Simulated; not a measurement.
# Dy2As4Cu4P4Y2, PBE: a self-consistent calculation at fixed positions

Program: an electronic-structure code (development build), plane waves with its own PAW datasets. The cell is a stack of two films. It was generated, and needn't be a real material.

## Input

Lengths are in Å, energies in eV and positions fractional. Keys for the starting density, mixing and convergence are left out.

```yaml
crystal:
  lattice:
    - [3.731517, 0.046566, -0.005558]
    - [0.026855, 3.769013, 0.051693]
    - [-0.030069, 0.279522, 20.94621]
  atoms:
    - { symbol: Dy, position: [0.18447, 0.686065, 0.321965] }
    - { symbol: Dy, position: [0.716304, 0.197865, 0.086516] }
    - { symbol: As, position: [0.709295, 0.708821, 0.20823] }
    - { symbol: As, position: [0.193965, 0.222947, 0.211679] }
    - { symbol: As, position: [0.691877, 0.198768, 0.372467] }
    - { symbol: As, position: [0.21246, 0.688585, 0.037371] }
    - { symbol: Cu, position: [0.691668, 0.703476, 0.451819] }
    - { symbol: Cu, position: [0.211282, 0.217695, 0.452589] }
    - { symbol: P, position: [0.148595, 0.261634, 0.916277] }
    - { symbol: P, position: [0.643491, 0.747861, 0.914277] }
    - { symbol: Cu, position: [0.1544, 0.238123, 0.691868] }
    - { symbol: Cu, position: [0.630955, 0.724953, 0.688264] }
    - { symbol: "Y", position: [0.136585, 0.748305, 0.812204] }
    - { symbol: "Y", position: [0.638494, 0.23251, 0.569114] }
    - { symbol: P, position: [0.122583, 0.748224, 0.620849] }
    - { symbol: P, position: [0.645246, 0.239475, 0.76097] }
kpoints:
  mp_grid: { grid: [5, 5, 1], shift: [0.5, 0.5, 0.0] }
magnetization:
  spin_polarized: false
scf:
  occupations: { method: fermi_dirac }
  lower_state_search: "off"
hamiltonian:
  pseudopotentials: { kind: paw }
  xc: pbe
basis:
  ecutwfc: 420
```

## Result

- Free energy: -77857.7542 eV per cell, -4866.1096 eV per atom (its zero depends on the PAW datasets)
- Energy extrapolated to zero smearing: -77856.9750 eV per cell
- Valence electrons: 218
- k-points at the start of the run: 13
- Spin: not polarised

Electrons near each atom are the smooth valence density's integral over a sphere (radii in Å: Dy 1.40, As 1.40, Cu 1.40, P 1.39, Y 1.40). The spheres may overlap, only waves up to 11 Å⁻¹ are summed, and the values aren't ionic charges.

| Atom | Electrons |
|---|---|
| Dy 1 | 18.03 |
| Dy 2 | 17.95 |
| As 3 | 14.12 |
| As 4 | 14.11 |
| As 5 | 14.35 |
| As 6 | 14.02 |
| Cu 7 | 18.55 |
| Cu 8 | 18.57 |
| P 9 | 4.31 |
| P 10 | 4.33 |
| Cu 11 | 18.97 |
| Cu 12 | 18.98 |
| Y 13 | 9.04 |
| Y 14 | 8.93 |
| P 15 | 4.81 |
| P 16 | 4.78 |

Long-wave Fourier components of the smooth valence density, as its integral over the cell times exp(-iG·r), in electrons:

| h k l | d, Å | Re | Im |
|---|---|---|---|
| 0 0 1 | 20.940 | -30.6 | -19.2 |
| 0 0 2 | 10.470 | -12.7 | -8.78 |
| 0 0 3 | 6.980 | 19.1 | -43.1 |
| 0 0 4 | 5.235 | 4.51 | 35.1 |
| 0 0 5 | 4.188 | -15.2 | -41.7 |
| 0 1 0 | 3.767 | -4.83 | -1.19 |
| 1 0 0 | 3.731 | -0.97 | -1.13 |
| 0 1 1 | 3.725 | -2.50 | 8.31 |
| 0 1 -1 | 3.690 | 3.43 | 5.13 |
| 1 0 -1 | 3.675 | 3.29 | -2.44 |
| 1 0 1 | 3.671 | 10.6 | -5.59 |
| 0 1 2 | 3.576 | -9.95 | -12.9 |
| 1 0 -2 | 3.518 | -19.9 | 3.58 |
| 0 1 -2 | 3.515 | 14.7 | -6.93 |

This state isn't known to be the ground state.
